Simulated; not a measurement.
# LiPt7, PBEsol: a self-consistent calculation at fixed positions

Program: an electronic-structure code (development build), plane waves with its own PAW datasets. The cell is strained, with displaced atoms. It was generated, and needn't be a real material.

## Input

Lengths are in Å, energies in eV and positions fractional. Keys for the starting density, mixing and convergence are left out.

```yaml
crystal:
  lattice:
    - [-0.025895, 3.854754, 3.737662]
    - [3.802781, -0.058488, 3.770255]
    - [3.726406, 3.810972, 0.017887]
  atoms:
    - { symbol: Li, position: [0.529921, 0.411303, 0.530506] }
    - { symbol: Pt, position: [0.988563, 0.986883, 0.011506] }
    - { symbol: Pt, position: [0.480195, 0.999714, 0.034389] }
    - { symbol: Pt, position: [0.520557, 0.958151, 0.5006] }
    - { symbol: Pt, position: [0.044406, 0.488646, 0.484527] }
    - { symbol: Pt, position: [0.997164, 0.463375, 0.050959] }
    - { symbol: Pt, position: [0.525691, 0.497408, 0.003455] }
    - { symbol: Pt, position: [0.000829, 0.972326, 0.502393] }
kpoints:
  mp_grid: { grid: [4, 4, 4], shift: [0.5, 0.0, 0.0] }
magnetization:
  spin_polarized: false
scf:
  occupations: { method: fermi_dirac }
  lower_state_search: "off"
hamiltonian:
  pseudopotentials: { kind: paw }
  xc: pbesol
basis:
  ecutwfc: 420
```

## Result

- Free energy: -86890.0760 eV per cell, -10861.2595 eV per atom (its zero depends on the PAW datasets)
- Energy extrapolated to zero smearing: -86889.9433 eV per cell
- Valence electrons: 129
- k-points at the start of the run: 32
- Spin: not polarised

Electrons near each atom are the smooth valence density's integral over a sphere (radii in Å: Li 1.40, Pt 1.40). The spheres may overlap, only waves up to 11 Å⁻¹ are summed, and the values aren't ionic charges.

| Atom | Electrons |
|---|---|
| Li 1 | 3.55 |
| Pt 2 | 17.38 |
| Pt 3 | 17.37 |
| Pt 4 | 17.34 |
| Pt 5 | 17.34 |
| Pt 6 | 17.34 |
| Pt 7 | 17.30 |
| Pt 8 | 17.39 |

Long-wave Fourier components of the smooth valence density, as its integral over the cell times exp(-iG·r), in electrons:

| h k l | d, Å | Re | Im |
|---|---|---|---|
| 0 1 0 | 4.445 | 11.7 | 1.58 |
| 1 0 0 | 4.393 | 11.5 | 0.08 |
| 1 1 1 | 4.356 | 11.5 | -1.20 |
| 0 0 1 | 4.328 | 10.6 | -9.31 |
| 1 0 1 | 3.861 | -11.3 | -0.25 |
| 0 1 1 | 3.776 | -10.7 | -3.77 |
| 1 1 0 | 3.745 | -10.4 | -0.77 |
| 1 -1 0 | 2.736 | -7.26 | 3.20 |
| 0 1 -1 | 2.693 | -6.82 | -5.27 |
| 2 1 1 | 2.683 | -8.12 | 0.36 |
| 1 2 1 | 2.677 | -8.66 | 7.56 |
| 1 1 2 | 2.664 | -6.86 | 5.09 |
| 1 0 -1 | 2.641 | -7.17 | 4.87 |
| 1 -1 1 | 2.340 | 7.46 | 0.33 |

This state isn't known to be the ground state.
